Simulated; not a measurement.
# Tl5Er6Pd8, PBE: a self-consistent calculation at fixed positions

Program: an electronic-structure code (development build), plane waves with its own PAW datasets. The system is an isolated atom, molecule or cluster in a periodic box.

## Input

Lengths are in Å, energies in eV and positions fractional. Keys for the starting density, mixing and convergence are left out.

```yaml
crystal:
  lattice:
    - [17.236677, 0.0, 0.0]
    - [0.0, 17.236677, 0.0]
    - [0.0, 0.0, 17.236677]
  atoms:
    - { symbol: Tl, position: [0.33863836, 0.406837788, 0.5] }
    - { symbol: Er, position: [0.483534527, 0.342194621, 0.394750612] }
    - { symbol: Pd, position: [0.611943266, 0.373261367, 0.289501225] }
    - { symbol: Er, position: [0.483534527, 0.342194621, 0.605249388] }
    - { symbol: Pd, position: [0.611943266, 0.373261367, 0.5] }
    - { symbol: Pd, position: [0.611943266, 0.373261367, 0.710498775] }
    - { symbol: Tl, position: [0.5, 0.5, 0.289501225] }
    - { symbol: Er, position: [0.649286959, 0.5, 0.394750612] }
    - { symbol: Er, position: [0.483534527, 0.657805379, 0.394750612] }
    - { symbol: Pd, position: [0.611987174, 0.626738633, 0.289501225] }
    - { symbol: Pd, position: [0.392425573, 0.5, 0.394750612] }
    - { symbol: Tl, position: [0.5, 0.5, 0.5] }
    - { symbol: Tl, position: [0.33863836, 0.593162212, 0.5] }
    - { symbol: Er, position: [0.649286959, 0.5, 0.605249388] }
    - { symbol: Er, position: [0.483534527, 0.657805379, 0.605249388] }
    - { symbol: Pd, position: [0.611987174, 0.626738633, 0.5] }
    - { symbol: Pd, position: [0.392425573, 0.5, 0.605249388] }
    - { symbol: Tl, position: [0.5, 0.5, 0.710498775] }
    - { symbol: Pd, position: [0.611987174, 0.626738633, 0.710498775] }
kpoints:
  mp_grid: { grid: [1, 1, 1], shift: [0.0, 0.0, 0.0] }
magnetization:
  spin_polarized: false
scf:
  occupations: { method: fermi_dirac, width: 0.0246 }
  lower_state_search: "off"
hamiltonian:
  pseudopotentials: { kind: paw }
  xc: pbe
basis:
  ecutwfc: 420
```

## Result

- Free energy: -185510.5764 eV per cell, -9763.7145 eV per atom (its zero depends on the PAW datasets)
- Energy extrapolated to zero smearing: -185510.2707 eV per cell
- Valence electrons: 341
- k-points at the start of the run: 1
- Spin: not polarised

Electrons near each atom are the smooth valence density's integral over a sphere (radii in Å: Tl 1.40, Er 1.40, Pd 1.40). The spheres may overlap, only waves up to 11 Å⁻¹ are summed, and the values aren't ionic charges.

| Atom | Electrons |
|---|---|
| Tl 1 | 11.40 |
| Er 2 | 20.00 |
| Pd 3 | 17.11 |
| Er 4 | 20.00 |
| Pd 5 | 17.21 |
| Pd 6 | 17.11 |
| Tl 7 | 11.36 |
| Er 8 | 20.03 |
| Er 9 | 20.00 |
| Pd 10 | 17.11 |
| Pd 11 | 17.49 |
| Tl 12 | 11.57 |
| Tl 13 | 11.40 |
| Er 14 | 20.03 |
| Er 15 | 20.00 |
| Pd 16 | 17.21 |
| Pd 17 | 17.49 |
| Tl 18 | 11.36 |
| Pd 19 | 17.11 |

Long-wave Fourier components of the smooth valence density, as its integral over the cell times exp(-iG·r), in electrons:

| h k l | d, Å | Re | Im |
|---|---|---|---|
| 0 0 1 | 17.237 | -228 | 0.00 |
| 0 1 0 | 17.237 | -260 | 0.00 |
| 1 0 0 | 17.237 | -272 | 51.2 |
| 0 1 1 | 12.188 | 174 | 0.00 |
| 0 1 -1 | 12.188 | 174 | 0.00 |
| 1 0 1 | 12.188 | 180 | -15.6 |
| 1 0 -1 | 12.188 | 180 | -15.6 |
| 1 1 0 | 12.188 | 203 | -37.3 |
| 1 -1 0 | 12.188 | 203 | -37.3 |
| 1 1 1 | 9.952 | -133 | 11.8 |
| 1 1 -1 | 9.952 | -133 | 11.8 |
| 1 -1 1 | 9.952 | -133 | 11.8 |
| 1 -1 -1 | 9.952 | -133 | 11.8 |
| 0 0 2 | 8.618 | 27.8 | 0.00 |

This state isn't known to be the ground state.
